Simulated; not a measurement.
# BaOsFe4O8, PBEsol: a self-consistent calculation at fixed positions

Program: an electronic-structure code (development build), plane waves with its own PAW datasets. The cell is a known structure type with other elements put in, then strained and with its atoms displaced. It was generated, and needn't be a real material.

## Input

Lengths are in Å, energies in eV and positions fractional. Keys for the starting density, mixing and convergence are left out.

```yaml
crystal:
  lattice:
    - [5.089637, -0.078128, 0.064084]
    - [-2.612479, 4.507952, -0.056164]
    - [0.091296, -0.039682, 7.38304]
  atoms:
    - { symbol: Ba, position: [0.976383, 0.014336, 0.019411] }
    - { symbol: Os, position: [0.028668, 0.02392, 0.518818] }
    - { symbol: Fe, position: [0.306918, 0.657248, 0.244962] }
    - { symbol: Fe, position: [0.371183, 0.663245, 0.762987] }
    - { symbol: Fe, position: [0.683088, 0.353506, 0.738924] }
    - { symbol: Fe, position: [0.67603, 0.315703, 0.259105] }
    - { symbol: O, position: [0.362432, 0.680895, 0.013] }
    - { symbol: O, position: [0.667487, 0.316564, 0.001118] }
    - { symbol: O, position: [0.318573, 0.022852, 0.322256] }
    - { symbol: O, position: [0.017451, 0.314397, 0.342925] }
    - { symbol: O, position: [0.731303, 0.745004, 0.34699] }
    - { symbol: O, position: [0.987838, 0.623418, 0.69235] }
    - { symbol: O, position: [0.716731, 0.007925, 0.700049] }
    - { symbol: O, position: [0.309476, 0.312103, 0.67587] }
kpoints:
  mp_grid: { grid: [4, 4, 3], shift: [0.0, 0.5, 0.0] }
magnetization:
  spin_polarized: false
scf:
  occupations: { method: fermi_dirac }
  lower_state_search: "off"
hamiltonian:
  pseudopotentials: { kind: paw }
  xc: pbesol
basis:
  ecutwfc: 420
```

## Result

- Free energy: -39389.1764 eV per cell, -2813.5126 eV per atom (its zero depends on the PAW datasets)
- Energy extrapolated to zero smearing: -39388.9279 eV per cell
- Valence electrons: 138
- k-points at the start of the run: 24
- Spin: not polarised

Electrons near each atom are the smooth valence density's integral over a sphere (radii in Å: Ba 1.40, Os 1.40, Fe 1.40, O 0.95). The spheres may overlap, only waves up to 11 Å⁻¹ are summed, and the values aren't ionic charges.

| Atom | Electrons |
|---|---|
| Ba 1 | 7.41 |
| Os 2 | 15.36 |
| Fe 3 | 16.77 |
| Fe 4 | 16.86 |
| Fe 5 | 17.75 |
| Fe 6 | 16.59 |
| O 7 | 5.69 |
| O 8 | 5.57 |
| O 9 | 5.73 |
| O 10 | 5.73 |
| O 11 | 5.62 |
| O 12 | 5.93 |
| O 13 | 5.73 |
| O 14 | 5.83 |

Long-wave Fourier components of the smooth valence density, as its integral over the cell times exp(-iG·r), in electrons:

| h k l | d, Å | Re | Im |
|---|---|---|---|
| 0 0 1 | 7.381 | -10.2 | 1.36 |
| 1 -1 0 | 4.479 | -11.4 | 4.96 |
| 0 1 0 | 4.467 | -12.1 | -4.38 |
| 1 0 0 | 4.364 | -9.38 | 1.90 |
| 1 -1 1 | 3.876 | -14.2 | 9.40 |
| 0 1 -1 | 3.839 | -9.81 | 8.85 |
| 0 1 1 | 3.805 | -10.9 | 0.30 |
| 1 -1 -1 | 3.784 | -11.6 | -2.04 |
| 1 0 1 | 3.784 | -18.0 | -2.05 |
| 1 0 -1 | 3.730 | -9.51 | 3.11 |
| 0 0 2 | 3.691 | -42.0 | -0.63 |
| 1 -1 2 | 2.887 | 27.6 | -2.30 |
| 0 1 -2 | 2.860 | 30.4 | -0.61 |
| 1 0 2 | 2.841 | 24.0 | -4.45 |

This state isn't known to be the ground state.
